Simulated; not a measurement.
# Cu2N2Br2, revPBE0: a self-consistent calculation at fixed positions

Program: an electronic-structure code (development build), plane waves with its own PAW datasets. The cell is a known structure type with other elements put in, at an estimated volume. It was generated, and needn't be a real material.

## Input

Lengths are in Å, energies in eV and positions fractional. Keys for the starting density, mixing and convergence are left out.

```yaml
crystal:
  lattice:
    - [3.917797, 0.0, 0.0]
    - [0.0, 3.341151, 0.0]
    - [0.0, 0.0, 8.312473]
  atoms:
    - { symbol: Cu, position: [0.0, 0.5, 0.08], spin: 1.0 }
    - { symbol: Cu, position: [0.5, 0.0, 0.92], spin: -1.0 }
    - { symbol: "N", position: [0.0, 0.0, 0.95], spin: 0.0 }
    - { symbol: "N", position: [0.5, 0.5, 0.05], spin: 0.0 }
    - { symbol: Br, position: [0.0, 0.0, 0.33], spin: 0.0 }
    - { symbol: Br, position: [0.5, 0.5, 0.67], spin: 0.0 }
kpoints:
  mp_grid: { grid: [5, 5, 2], shift: [0, 0, 0] }
magnetization:
  spin_polarized: true
scf:
  occupations: { method: fermi_dirac }
hamiltonian:
  pseudopotentials: { kind: paw }
  xc: revpbe0
basis:
  ecutwfc: 420
```

## Result

- Free energy: -19593.4812 eV per cell, -3265.5802 eV per atom (its zero depends on the PAW datasets)
- Energy extrapolated to zero smearing: -19593.4766 eV per cell
- Valence electrons: 62
- k-points at the start of the run: 18
- Spin: collinear
- Total spin moment of the cell: about -0.1 μB

Electrons near each atom are the smooth valence density's integral over a sphere (radii in Å: Cu 1.40, N 1.02, Br 1.40). The spheres may overlap, only waves up to 11 Å⁻¹ are summed, and the values aren't ionic charges. The spin moments are the program's own, from other spheres that don't overlap.

| Atom | Electrons | Spin moment, μB |
|---|---|---|
| Cu 1 | 19.05 | -0.01 |
| Cu 2 | 19.05 | 0.03 |
| N 3 | 4.63 | 0.85 |
| N 4 | 4.62 | -0.89 |
| Br 5 | 5.97 | -0.08 |
| Br 6 | 5.94 | -0.03 |

Long-wave Fourier components of the smooth valence density, as its integral over the cell times exp(-iG·r), in electrons:

| h k l | d, Å | Re | Im |
|---|---|---|---|
| 0 0 1 | 8.312 | 34.8 | -0.02 |
| 0 0 2 | 4.156 | 19.1 | 0.04 |
| 1 0 0 | 3.918 | 0.03 | 0.00 |
| 1 0 1 | 3.544 | 0.00 | -18.9 |
| 1 0 -1 | 3.544 | 0.00 | 18.9 |
| 0 1 1 | 3.100 | 0.01 | 10.8 |
| 0 1 -1 | 3.100 | 0.01 | -10.8 |
| 1 0 2 | 2.851 | -0.01 | -16.0 |
| 1 0 -2 | 2.851 | -0.01 | 16.0 |
| 0 0 3 | 2.771 | 10.3 | 0.01 |
| 0 1 2 | 2.604 | 0.01 | 29.7 |
| 0 1 -2 | 2.604 | 0.01 | -29.7 |
| 1 1 0 | 2.542 | -17.2 | 0.00 |
| 1 -1 0 | 2.542 | -17.2 | 0.00 |

This state isn't known to be the ground state.
